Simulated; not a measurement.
# F4Cu4I4, r2SCAN: a self-consistent calculation at fixed positions

Program: an electronic-structure code (development build), plane waves with its own PAW datasets. The cell is a known structure type with other elements put in, at an estimated volume. It was generated, and needn't be a real material.

## Input

Lengths are in Å, energies in eV and positions fractional. Keys for the starting density, mixing and convergence are left out.

```yaml
crystal:
  lattice:
    - [3.95949418, 3.53149454, 0.0]
    - [3.95949418, -3.53149454, 0.0]
    - [0.0, 0.0, 8.99702263]
  atoms:
    - { symbol: F, position: [0.0, 0.0, 0.97], spin: 0.0 }
    - { symbol: F, position: [0.5, 0.5, 0.97], spin: 0.0 }
    - { symbol: F, position: [0.0, 0.5, 0.03], spin: 0.0 }
    - { symbol: F, position: [0.5, 0.0, 0.03], spin: 0.0 }
    - { symbol: Cu, position: [0.25, 0.75, 0.08], spin: 1.0 }
    - { symbol: Cu, position: [0.75, 0.25, 0.08], spin: 1.0 }
    - { symbol: Cu, position: [0.25, 0.25, 0.92], spin: 1.0 }
    - { symbol: Cu, position: [0.75, 0.75, 0.92], spin: 1.0 }
    - { symbol: I, position: [0.0, 0.0, 0.315], spin: 0.0 }
    - { symbol: I, position: [0.5, 0.5, 0.315], spin: 0.0 }
    - { symbol: I, position: [0.0, 0.5, 0.685], spin: 0.0 }
    - { symbol: I, position: [0.5, 0.0, 0.685], spin: 0.0 }
kpoints:
  mp_grid: { grid: [4, 4, 2], shift: [0.5, 0.5, 0.0] }
magnetization:
  spin_polarized: true
scf:
  occupations: { method: fermi_dirac }
hamiltonian:
  pseudopotentials: { kind: paw }
  xc: r2scan
basis:
  ecutwfc: 500
```

## Result

- Free energy: -59874.0190 eV per cell, -4989.5016 eV per atom (its zero depends on the PAW datasets)
- Energy extrapolated to zero smearing: -59873.8658 eV per cell
- Valence electrons: 172
- k-points at the start of the run: 12
- Spin: collinear
- Total spin moment of the cell: about 2.4 μB

Electrons near each atom are the smooth valence density's integral over a sphere (radii in Å: F 0.96, Cu 1.40, I 1.40). The spheres may overlap, only waves up to 11 Å⁻¹ are summed, and the values aren't ionic charges. The spin moments are the program's own, from other spheres that don't overlap.

| Atom | Electrons | Spin moment, μB |
|---|---|---|
| F 1 | 6.78 | 0.06 |
| F 2 | 6.78 | 0.06 |
| F 3 | 6.78 | 0.06 |
| F 4 | 6.78 | 0.06 |
| Cu 5 | 18.61 | 0.37 |
| Cu 6 | 18.61 | 0.37 |
| Cu 7 | 18.61 | 0.37 |
| Cu 8 | 18.61 | 0.37 |
| I 9 | 15.00 | 0.13 |
| I 10 | 15.00 | 0.13 |
| I 11 | 15.00 | 0.13 |
| I 12 | 15.00 | 0.13 |

Long-wave Fourier components of the smooth valence density, as its integral over the cell times exp(-iG·r), in electrons:

| h k l | d, Å | Re | Im |
|---|---|---|---|
| 0 0 1 | 8.997 | 65.5 | 0.00 |
| 0 0 2 | 4.498 | 22.5 | 0.00 |
| 1 1 1 | 3.624 | 0.00 | -68.2 |
| 1 1 -1 | 3.624 | 0.00 | 68.2 |
| 1 -1 1 | 3.287 | 0.00 | -6.74 |
| 1 -1 -1 | 3.287 | 0.00 | 6.74 |
| 0 0 3 | 2.999 | 59.5 | 0.00 |
| 1 1 2 | 2.972 | 0.00 | -12.1 |
| 1 1 -2 | 2.972 | 0.00 | 12.1 |
| 1 -1 2 | 2.778 | 0.00 | 82.6 |
| 1 -1 -2 | 2.778 | 0.00 | -82.6 |
| 0 2 0 | 2.635 | 1.38 | 0.00 |
| 2 0 0 | 2.635 | 1.38 | 0.00 |
| 0 2 1 | 2.529 | -41.1 | 0.00 |

This state isn't known to be the ground state.
